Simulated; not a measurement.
# NGa2, a composed functional: a self-consistent calculation at fixed positions

Program: an electronic-structure code (development build), plane waves with its own PAW datasets. The cell is a known structure type with other elements put in, at an estimated volume. It was generated, and needn't be a real material.

## Input

Lengths are in Å, energies in eV and positions fractional. Keys for the starting density, mixing and convergence are left out.

```yaml
crystal:
  lattice:
    - [0.0, 2.782333, 2.782333]
    - [2.782333, 0.0, 2.782333]
    - [2.782333, 2.782333, 0.0]
  atoms:
    - { symbol: "N", position: [0.0, 0.0, 0.0] }
    - { symbol: Ga, position: [0.25, 0.25, 0.25] }
    - { symbol: Ga, position: [0.75, 0.75, 0.75] }
kpoints:
  mp_grid: { grid: [3, 3, 3], shift: [0, 0, 0] }
magnetization:
  spin_polarized: false
scf:
  occupations: { method: fermi_dirac }
hamiltonian:
  pseudopotentials: { kind: paw }
  xc:
    exchange: pbe
    correlation: pbe
    exx: { coeff: 0.11, omega: 0.206 }
basis:
  ecutwfc: 420
```

## Result

The hybrid ran on the mesh above. Its free energy and density were then corrected to a 6×6×6 mesh, by adding the change that a PBE run showed between the two meshes.

- Free energy: -7947.6493 eV per cell, -2649.2164 eV per atom (its zero depends on the PAW datasets)
- Valence electrons: 31
- k-points at the start of the run: 4
- Spin: not polarised

Electrons near each atom are the smooth valence density's integral over a sphere (radii in Å: N 1.02, Ga 1.40). The spheres may overlap, only waves up to 11 Å⁻¹ are summed, and the values aren't ionic charges.

| Atom | Electrons |
|---|---|
| N 1 | 4.55 |
| Ga 2 | 11.88 |
| Ga 3 | 11.88 |

Long-wave Fourier components of the smooth valence density, as its integral over the cell times exp(-iG·r), in electrons:

| h k l | d, Å | Re | Im |
|---|---|---|---|
| 0 0 1 | 3.213 | 3.55 | 0.00 |
| 0 1 0 | 3.213 | 3.55 | 0.00 |
| 1 0 0 | 3.213 | 3.55 | 0.00 |
| 1 1 1 | 3.213 | 3.55 | 0.00 |
| 0 1 1 | 2.782 | -14.2 | 0.00 |
| 1 0 1 | 2.782 | -14.2 | 0.00 |
| 1 1 0 | 2.782 | -14.2 | 0.00 |
| 0 1 -1 | 1.967 | 15.6 | 0.00 |
| 1 0 -1 | 1.967 | 15.6 | 0.00 |
| 1 1 2 | 1.967 | 15.6 | 0.00 |
| 1 2 1 | 1.967 | 15.6 | 0.00 |
| 1 -1 0 | 1.967 | 15.6 | 0.00 |
| 2 1 1 | 1.967 | 15.6 | 0.00 |
| 0 1 2 | 1.678 | 1.31 | 0.00 |

This state isn't known to be the ground state.
